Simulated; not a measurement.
# S4GeCdCu2, r2SCAN: a self-consistent calculation at fixed positions

Program: an electronic-structure code (development build), plane waves with its own PAW datasets. The cell is a known structure type with other elements put in, at an estimated volume. It was generated, and needn't be a real material.

## Input

Lengths are in Å, energies in eV and positions fractional. Keys for the starting density, mixing and convergence are left out.

```yaml
crystal:
  lattice:
    - [0.0, 5.40581656, 0.0]
    - [5.40581656, 0.0, 0.0]
    - [2.70290779, 2.70290779, -5.19287588]
  atoms:
    - { symbol: S, position: [0.4, 0.4, 0.7358] }
    - { symbol: S, position: [0.6, 0.1358, 0.2642] }
    - { symbol: S, position: [0.8642, 0.8642, 0.7358] }
    - { symbol: S, position: [0.1358, 0.6, 0.2642] }
    - { symbol: Ge, position: [0.5, 0.5, 0.0] }
    - { symbol: Cd, position: [0.0, 0.0, 0.0] }
    - { symbol: Cu, position: [0.75, 0.25, 0.5] }
    - { symbol: Cu, position: [0.25, 0.75, 0.5] }
kpoints:
  mp_grid: { grid: [4, 4, 4], shift: [0.0, 0.0, 0.0] }
magnetization:
  spin_polarized: false
scf:
  occupations: { method: gaussian, width: 0.2982 }
hamiltonian:
  pseudopotentials: { kind: paw }
  xc: r2scan
basis:
  ecutwfc: 500
```

## Result

- Free energy: -29460.8848 eV per cell, -3682.6106 eV per atom (its zero depends on the PAW datasets)
- Energy extrapolated to zero smearing: -29460.8842 eV per cell
- Valence electrons: 96
- k-points at the start of the run: 13
- Spin: not polarised

Electrons near each atom are the smooth valence density's integral over a sphere (radii in Å: S 1.32, Ge 1.40, Cd 1.40, Cu 1.40). The spheres may overlap, only waves up to 11 Å⁻¹ are summed, and the values aren't ionic charges.

| Atom | Electrons |
|---|---|
| S 1 | 5.53 |
| S 2 | 5.53 |
| S 3 | 5.53 |
| S 4 | 5.53 |
| Ge 5 | 13.35 |
| Cd 6 | 18.90 |
| Cu 7 | 18.88 |
| Cu 8 | 18.88 |

Long-wave Fourier components of the smooth valence density, as the integral over the cell of the density times exp(-iG·r), in electrons:

| h k l | d, Å | Re | Im |
|---|---|---|---|
| 0 0 1 | 5.193 | -6.91 | 0.00 |
| 0 1 0 | 4.795 | 3.76 | 0.00 |
| 0 1 1 | 4.795 | 3.76 | 0.00 |
| 1 0 1 | 4.795 | 3.76 | 0.00 |
| 1 0 0 | 4.795 | 3.76 | 0.00 |
| 1 1 1 | 3.822 | -5.76 | 0.00 |
| 1 -1 0 | 3.822 | -5.76 | 0.00 |
| 1 1 0 | 3.078 | 52.9 | 10.8 |
| 1 1 2 | 3.078 | 52.9 | -10.8 |
| 1 -1 1 | 3.078 | 52.9 | 10.8 |
| 1 -1 -1 | 3.078 | 52.9 | -10.8 |
| 1 0 2 | 2.915 | 4.75 | 0.00 |
| 0 1 2 | 2.915 | 4.75 | 0.00 |
| 0 1 -1 | 2.915 | 4.75 | 0.00 |

This state isn't known to be the ground state.
